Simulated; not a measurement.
# Se4Br4Hg6, PBE: a self-consistent calculation at fixed positions

Program: an electronic-structure code (development build), plane waves with its own PAW datasets. The cell is a known structure type with other elements put in, then strained and with its atoms displaced. It was generated, and needn't be a real material.

## Input

Lengths are in Å, energies in eV and positions fractional. Keys for the starting density, mixing and convergence are left out.

```yaml
crystal:
  lattice:
    - [-4.514734, 4.445746, 4.523378]
    - [4.501325, -4.534875, 4.599097]
    - [4.683698, 4.703839, -4.612506]
  atoms:
    - { symbol: Se, position: [0.54335, 0.560739, 0.554133] }
    - { symbol: Se, position: [0.508593, 0.014162, 0.950057] }
    - { symbol: Se, position: [0.95028, 0.508269, 0.994762] }
    - { symbol: Se, position: [0.009675, 0.96641, 0.511185] }
    - { symbol: Br, position: [0.036124, 0.035294, 0.040164] }
    - { symbol: Br, position: [0.496004, 0.005863, 0.463514] }
    - { symbol: Br, position: [0.462771, 0.508427, 0.011305] }
    - { symbol: Br, position: [0.003995, 0.459044, 0.499119] }
    - { symbol: Hg, position: [0.248239, 0.557482, 0.304452] }
    - { symbol: Hg, position: [0.758079, 0.947011, 0.189931] }
    - { symbol: Hg, position: [0.283951, 0.239751, 0.547859] }
    - { symbol: Hg, position: [0.180013, 0.738254, 0.930511] }
    - { symbol: Hg, position: [0.548739, 0.30253, 0.249924] }
    - { symbol: Hg, position: [0.93558, 0.193217, 0.75362] }
kpoints:
  mp_grid: { grid: [3, 3, 3], shift: [0.0, 0.5, 0.5] }
magnetization:
  spin_polarized: false
scf:
  occupations: { method: fermi_dirac }
  lower_state_search: "off"
hamiltonian:
  pseudopotentials: { kind: paw }
  xc: pbe
basis:
  ecutwfc: 420
```

## Result

- Free energy: -115893.7610 eV per cell, -8278.1258 eV per atom (its zero depends on the PAW datasets)
- Energy extrapolated to zero smearing: -115893.7609 eV per cell
- Valence electrons: 212
- k-points at the start of the run: 14
- Spin: not polarised

Electrons near each atom are the smooth valence density's integral over a sphere (radii in Å: Se 1.40, Br 1.40, Hg 1.40). The spheres may overlap, only waves up to 11 Å⁻¹ are summed, and the values aren't ionic charges.

| Atom | Electrons |
|---|---|
| Se 1 | 14.98 |
| Se 2 | 14.95 |
| Se 3 | 15.08 |
| Se 4 | 15.15 |
| Br 5 | 6.07 |
| Br 6 | 6.06 |
| Br 7 | 6.06 |
| Br 8 | 6.07 |
| Hg 9 | 18.59 |
| Hg 10 | 18.56 |
| Hg 11 | 18.64 |
| Hg 12 | 18.57 |
| Hg 13 | 18.54 |
| Hg 14 | 18.58 |

Long-wave Fourier components of the smooth valence density, as its integral over the cell times exp(-iG·r), in electrons:

| h k l | d, Å | Re | Im |
|---|---|---|---|
| 0 0 1 | 6.601 | 0.23 | -13.0 |
| 0 1 -1 | 6.521 | 0.18 | 14.9 |
| 1 0 -1 | 6.478 | 1.50 | -12.3 |
| 0 1 0 | 6.463 | 1.15 | -16.2 |
| 1 0 0 | 6.396 | 4.05 | -15.8 |
| 1 -1 0 | 6.362 | 0.58 | 16.7 |
| 1 -1 -1 | 4.590 | -55.4 | -0.26 |
| 1 -1 1 | 4.572 | -56.0 | -5.47 |
| 1 1 -1 | 4.561 | -56.0 | 7.76 |
| 0 1 -2 | 3.807 | 15.4 | 28.6 |
| 1 0 -2 | 3.804 | -15.9 | -28.6 |
| 1 1 -2 | 3.780 | -17.0 | -27.5 |
| 0 1 1 | 3.772 | 11.4 | 28.6 |
| 1 0 1 | 3.754 | 14.3 | 34.3 |

This state isn't known to be the ground state.
